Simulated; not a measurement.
# O8P2H4Rb2, r2SCAN: a self-consistent calculation at fixed positions

Program: an electronic-structure code (development build), plane waves with its own PAW datasets. The cell matches entry 1530148 of the Crystallography Open Database, at 0.996 times its volume per atom.

## Input

Lengths are in Å, energies in eV and positions fractional. Keys for the starting density, mixing and convergence are left out.

```yaml
crystal:
  lattice:
    - [0.0, 5.328656, 3.616017]
    - [0.0, -5.328656, 3.616017]
    - [5.392568, 0.0, -3.616017]
  atoms:
    - { symbol: O, position: [0.2758, 0.0476, 0.0566] }
    - { symbol: O, position: [0.991, 0.2192, 0.9434] }
    - { symbol: O, position: [0.9692, 0.241, 0.4434] }
    - { symbol: O, position: [0.7976, 0.5258, 0.5566] }
    - { symbol: P, position: [0.0, 0.0, 0.0] }
    - { symbol: P, position: [0.75, 0.25, 0.5] }
    - { symbol: H, position: [0.2784, 0.915, 0.9128] }
    - { symbol: H, position: [0.0022, 0.3656, 0.0872] }
    - { symbol: H, position: [0.1156, 0.2522, 0.5872] }
    - { symbol: H, position: [0.665, 0.5284, 0.4128] }
    - { symbol: Rb, position: [0.5165, 0.5165, 0.0] }
    - { symbol: Rb, position: [0.2665, 0.7665, 0.5] }
    - { symbol: O, position: [0.9748, 0.0312, 0.2292] }
    - { symbol: O, position: [0.802, 0.7456, 0.7708] }
    - { symbol: O, position: [0.4956, 0.052, 0.2708] }
    - { symbol: O, position: [0.7812, 0.2248, 0.7292] }
kpoints:
  mp_grid: { grid: [4, 4, 4], shift: [0.5, 0.5, 0.5] }
magnetization:
  spin_polarized: false
scf:
  occupations: { method: methfessel_paxton, width: 0.0242 }
  lower_state_search: "off"
hamiltonian:
  pseudopotentials: { kind: paw }
  xc: r2scan
basis:
  ecutwfc: 500
```

## Result

- Free energy: -12673.9869 eV per cell, -792.1242 eV per atom (its zero depends on the PAW datasets)
- Energy extrapolated to zero smearing: -12673.9869 eV per cell
- Valence electrons: 80
- k-points at the start of the run: 15
- Spin: not polarised

Electrons near each atom are the smooth valence density's integral over a sphere (radii in Å: O 0.95, P 1.39, H 0.66, Rb 1.40). The spheres may overlap, only waves up to 11 Å⁻¹ are summed, and the values aren't ionic charges.

| Atom | Electrons |
|---|---|
| O 1 | 6.05 |
| O 2 | 6.05 |
| O 3 | 6.05 |
| O 4 | 6.05 |
| P 5 | 9.82 |
| P 6 | 9.82 |
| H 7 | 0.85 |
| H 8 | 0.85 |
| H 9 | 0.85 |
| H 10 | 0.85 |
| Rb 11 | 7.46 |
| Rb 12 | 7.46 |
| O 13 | 6.02 |
| O 14 | 6.02 |
| O 15 | 6.02 |
| O 16 | 6.02 |

Long-wave Fourier components of the smooth valence density, as its integral over the cell times exp(-iG·r), in electrons:

| h k l | d, Å | Re | Im |
|---|---|---|---|
| 0 1 0 | 5.233 | 9.68 | -11.3 |
| 0 1 -1 | 5.233 | 11.3 | 9.68 |
| 1 0 0 | 5.233 | 11.3 | 9.68 |
| 1 0 -1 | 5.233 | 9.68 | -11.3 |
| 1 -1 1 | 3.790 | 19.4 | 0.00 |
| 1 -1 -1 | 3.790 | 19.4 | 0.00 |
| 0 1 1 | 3.082 | 3.08 | -13.1 |
| 0 1 -2 | 3.082 | -13.1 | -3.08 |
| 1 0 1 | 3.082 | -13.1 | -3.08 |
| 1 0 -2 | 3.082 | 3.08 | -13.1 |
| 1 -2 0 | 3.058 | -14.9 | -5.26 |
| 1 -2 1 | 3.058 | 5.26 | -14.9 |
| 2 -1 0 | 3.058 | 5.26 | 14.9 |
| 2 -1 -1 | 3.058 | -14.9 | 5.26 |

This state isn't known to be the ground state.
